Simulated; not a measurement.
# Cu2F8Mn3, a composed functional: a self-consistent calculation at fixed positions

Program: an electronic-structure code (development build), plane waves with its own PAW datasets. The cell is a known structure type with other elements put in, then strained and with its atoms displaced. It was generated, and needn't be a real material.

## Input

Lengths are in Å, energies in eV and positions fractional. Keys for the starting density, mixing and convergence are left out.

```yaml
crystal:
  lattice:
    - [5.045121, 2.931651, -0.004386]
    - [5.068729, -2.972268, -0.023863]
    - [1.197105, -0.02127, -5.031102]
  atoms:
    - { symbol: Cu, position: [0.286595, 0.276306, 0.564656] }
    - { symbol: Cu, position: [0.729377, 0.705823, 0.433252] }
    - { symbol: F, position: [0.355841, 0.877426, 0.628065] }
    - { symbol: F, position: [0.107305, 0.644836, 0.37339] }
    - { symbol: F, position: [0.658299, 0.107266, 0.367707] }
    - { symbol: F, position: [0.896614, 0.351096, 0.629917] }
    - { symbol: F, position: [0.089115, 0.117884, 0.141694] }
    - { symbol: F, position: [0.892655, 0.900125, 0.860305] }
    - { symbol: F, position: [0.400879, 0.407949, 0.879442] }
    - { symbol: F, position: [0.623127, 0.59671, 0.111671] }
    - { symbol: Mn, position: [0.24631, 0.748423, 0.006108] }
    - { symbol: Mn, position: [0.736787, 0.261802, 0.988655] }
    - { symbol: Mn, position: [0.013483, 0.990053, 0.515905] }
kpoints:
  mp_grid: { grid: [4, 4, 4], shift: [0.5, 0.0, 0.0] }
magnetization:
  spin_polarized: false
scf:
  occupations: { method: fermi_dirac }
  lower_state_search: "off"
hamiltonian:
  pseudopotentials: { kind: paw }
  xc:
    exchange: { pbe: { weight: 1.0, kappa: 0.535, mu: 0.1101 } }
    correlation: pbesol
basis:
  ecutwfc: 420
```

## Result

- Free energy: -31129.7626 eV per cell, -2394.5971 eV per atom (its zero depends on the PAW datasets)
- Energy extrapolated to zero smearing: -31129.4706 eV per cell
- Valence electrons: 139
- k-points at the start of the run: 32
- Spin: not polarised

Electrons near each atom are the smooth valence density's integral over a sphere (radii in Å: Cu 1.40, F 0.96, Mn 1.40). The spheres may overlap, only waves up to 11 Å⁻¹ are summed, and the values aren't ionic charges.

| Atom | Electrons |
|---|---|
| Cu 1 | 18.52 |
| Cu 2 | 18.63 |
| F 3 | 6.73 |
| F 4 | 6.73 |
| F 5 | 6.71 |
| F 6 | 6.74 |
| F 7 | 6.70 |
| F 8 | 6.74 |
| F 9 | 6.72 |
| F 10 | 6.69 |
| Mn 11 | 14.82 |
| Mn 12 | 15.11 |
| Mn 13 | 15.19 |

Long-wave Fourier components of the smooth valence density, as its integral over the cell times exp(-iG·r), in electrons:

| h k l | d, Å | Re | Im |
|---|---|---|---|
| 0 1 0 | 5.075 | 5.41 | 0.37 |
| 1 0 0 | 5.048 | 9.22 | 0.72 |
| 0 0 1 | 5.028 | -18.2 | 1.66 |
| 1 1 0 | 4.916 | 15.4 | -0.28 |
| 1 1 1 | 4.016 | 38.4 | 3.03 |
| 0 1 1 | 3.822 | 4.47 | 0.89 |
| 1 0 1 | 3.786 | 3.43 | 1.25 |
| 1 0 -1 | 3.374 | -21.3 | 2.25 |
| 0 1 -1 | 3.365 | -21.1 | -2.11 |
| 1 1 -1 | 3.164 | 43.0 | -1.82 |
| 1 -1 0 | 2.952 | 19.2 | -4.56 |
| 1 2 0 | 2.873 | 23.9 | 1.64 |
| 2 1 0 | 2.858 | 23.4 | -2.44 |
| 1 2 1 | 2.754 | -33.6 | -1.14 |

This state isn't known to be the ground state.
